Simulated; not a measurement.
# Zn6As4, a composed functional: a self-consistent calculation at fixed positions

Program: an electronic-structure code (development build), plane waves with its own PAW datasets. The cell is a known structure type with other elements put in, at an estimated volume. It was generated, and needn't be a real material.

## Input

Lengths are in Å, energies in eV and positions fractional. Keys for the starting density, mixing and convergence are left out.

```yaml
crystal:
  lattice:
    - [5.946174, 0.0, 0.0]
    - [0.0, 5.946174, 0.0]
    - [0.0, 0.0, 5.946174]
  atoms:
    - { symbol: Zn, position: [0.0, 0.5, 0.5] }
    - { symbol: Zn, position: [0.0, 0.5, 0.0] }
    - { symbol: Zn, position: [0.5, 0.0, 0.5] }
    - { symbol: Zn, position: [0.0, 0.0, 0.5] }
    - { symbol: Zn, position: [0.5, 0.0, 0.0] }
    - { symbol: Zn, position: [0.5, 0.5, 0.0] }
    - { symbol: As, position: [0.25, 0.25, 0.25] }
    - { symbol: As, position: [0.25, 0.75, 0.75] }
    - { symbol: As, position: [0.75, 0.75, 0.25] }
    - { symbol: As, position: [0.75, 0.25, 0.75] }
kpoints:
  mp_grid: { grid: [2, 2, 2], shift: [0, 0, 0] }
magnetization:
  spin_polarized: false
scf:
  occupations: { method: fermi_dirac, width: 0.1112 }
hamiltonian:
  pseudopotentials: { kind: paw }
  xc: { preset: r2scan0, exx: 0.237 }
basis:
  ecutwfc: 500
```

## Result

The hybrid ran on the mesh above. Its free energy and density were then corrected to a 3×3×3 mesh, by adding the change that an r2SCAN run showed between the two meshes.

- Free energy: -39401.0268 eV per cell, -3940.1027 eV per atom (its zero depends on the PAW datasets)
- Valence electrons: 132
- k-points at the start of the run: 4
- Spin: not polarised

Electrons near each atom are the smooth valence density's integral over a sphere (radii in Å: Zn 1.40, As 1.40). The spheres may overlap, only waves up to 11 Å⁻¹ are summed, and the values aren't ionic charges.

| Atom | Electrons |
|---|---|
| Zn 1 | 11.20 |
| Zn 2 | 11.20 |
| Zn 3 | 11.20 |
| Zn 4 | 11.20 |
| Zn 5 | 11.20 |
| Zn 6 | 11.20 |
| As 7 | 14.30 |
| As 8 | 14.30 |
| As 9 | 14.30 |
| As 10 | 14.30 |

Long-wave Fourier components of the smooth valence density, as its integral over the cell times exp(-iG·r), in electrons:

| h k l | d, Å | Re | Im |
|---|---|---|---|
| 0 1 1 | 4.205 | -19.2 | 0.00 |
| 0 1 -1 | 4.205 | -19.2 | 0.00 |
| 1 0 1 | 4.205 | -19.2 | 0.00 |
| 1 0 -1 | 4.205 | -19.2 | 0.00 |
| 1 1 0 | 4.205 | -19.2 | 0.00 |
| 1 -1 0 | 4.205 | -19.2 | 0.00 |
| 1 1 1 | 3.433 | 0.00 | 43.9 |
| 1 1 -1 | 3.433 | 0.00 | -43.9 |
| 1 -1 1 | 3.433 | 0.00 | -43.9 |
| 1 -1 -1 | 3.433 | 0.00 | 43.9 |
| 0 0 2 | 2.973 | 10.2 | 0.00 |
| 0 2 0 | 2.973 | 10.2 | 0.00 |
| 2 0 0 | 2.973 | 10.2 | 0.00 |
| 1 1 2 | 2.428 | -14.8 | 0.00 |

This state isn't known to be the ground state.
